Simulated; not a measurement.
# TlAu2Ga2, r2SCAN: a self-consistent calculation at fixed positions

Program: an electronic-structure code (development build), plane waves with its own PAW datasets. The cell is a known structure type with other elements put in, at an estimated volume. It was generated, and needn't be a real material.

## Input

Lengths are in Å, energies in eV and positions fractional. Keys for the starting density, mixing and convergence are left out.

```yaml
crystal:
  lattice:
    - [0.0, 4.467473, 0.0]
    - [4.467473, 0.0, 0.0]
    - [2.233737, 2.233737, -5.181028]
  atoms:
    - { symbol: Tl, position: [0.0, 0.0, 0.0] }
    - { symbol: Au, position: [0.75, 0.25, 0.5] }
    - { symbol: Au, position: [0.25, 0.75, 0.5] }
    - { symbol: Ga, position: [0.362, 0.362, 0.276] }
    - { symbol: Ga, position: [0.638, 0.638, 0.724] }
kpoints:
  mp_grid: { grid: [5, 5, 4], shift: [0.5, 0.5, 0.0] }
magnetization:
  spin_polarized: false
scf:
  occupations: { method: cold, width: 0.1673 }
  lower_state_search: "off"
hamiltonian:
  pseudopotentials: { kind: paw }
  xc: r2scan
basis:
  ecutwfc: 500
```

## Result

- Free energy: -45366.3063 eV per cell, -9073.2613 eV per atom (its zero depends on the PAW datasets)
- Energy extrapolated to zero smearing: -45366.3046 eV per cell
- Valence electrons: 77
- k-points at the start of the run: 33
- Spin: not polarised

Electrons near each atom are the smooth valence density's integral over a sphere (radii in Å: Tl 1.40, Au 1.40, Ga 1.40). The spheres may overlap, only waves up to 11 Å⁻¹ are summed, and the values aren't ionic charges.

| Atom | Electrons |
|---|---|
| Tl 1 | 11.17 |
| Au 2 | 18.04 |
| Au 3 | 18.04 |
| Ga 4 | 12.19 |
| Ga 5 | 12.19 |

Long-wave Fourier components of the smooth valence density, as its integral over the cell times exp(-iG·r), in electrons:

| h k l | d, Å | Re | Im |
|---|---|---|---|
| 0 0 1 | 5.181 | -25.4 | 0.00 |
| 0 1 0 | 4.102 | -4.52 | 0.00 |
| 0 1 1 | 4.102 | -4.52 | 0.00 |
| 1 0 0 | 4.102 | -4.52 | 0.00 |
| 1 0 1 | 4.102 | -4.52 | 0.00 |
| 1 1 1 | 3.159 | 1.47 | 0.00 |
| 1 -1 0 | 3.159 | 1.45 | 0.00 |
| 0 1 2 | 2.733 | 20.9 | 0.00 |
| 0 1 -1 | 2.733 | 20.9 | 0.00 |
| 1 0 2 | 2.733 | 20.9 | 0.00 |
| 1 0 -1 | 2.733 | 20.9 | 0.00 |
| 1 1 0 | 2.697 | 24.5 | 0.00 |
| 1 1 2 | 2.697 | 24.5 | 0.00 |
| 1 -1 1 | 2.697 | 24.5 | 0.00 |

This state isn't known to be the ground state.
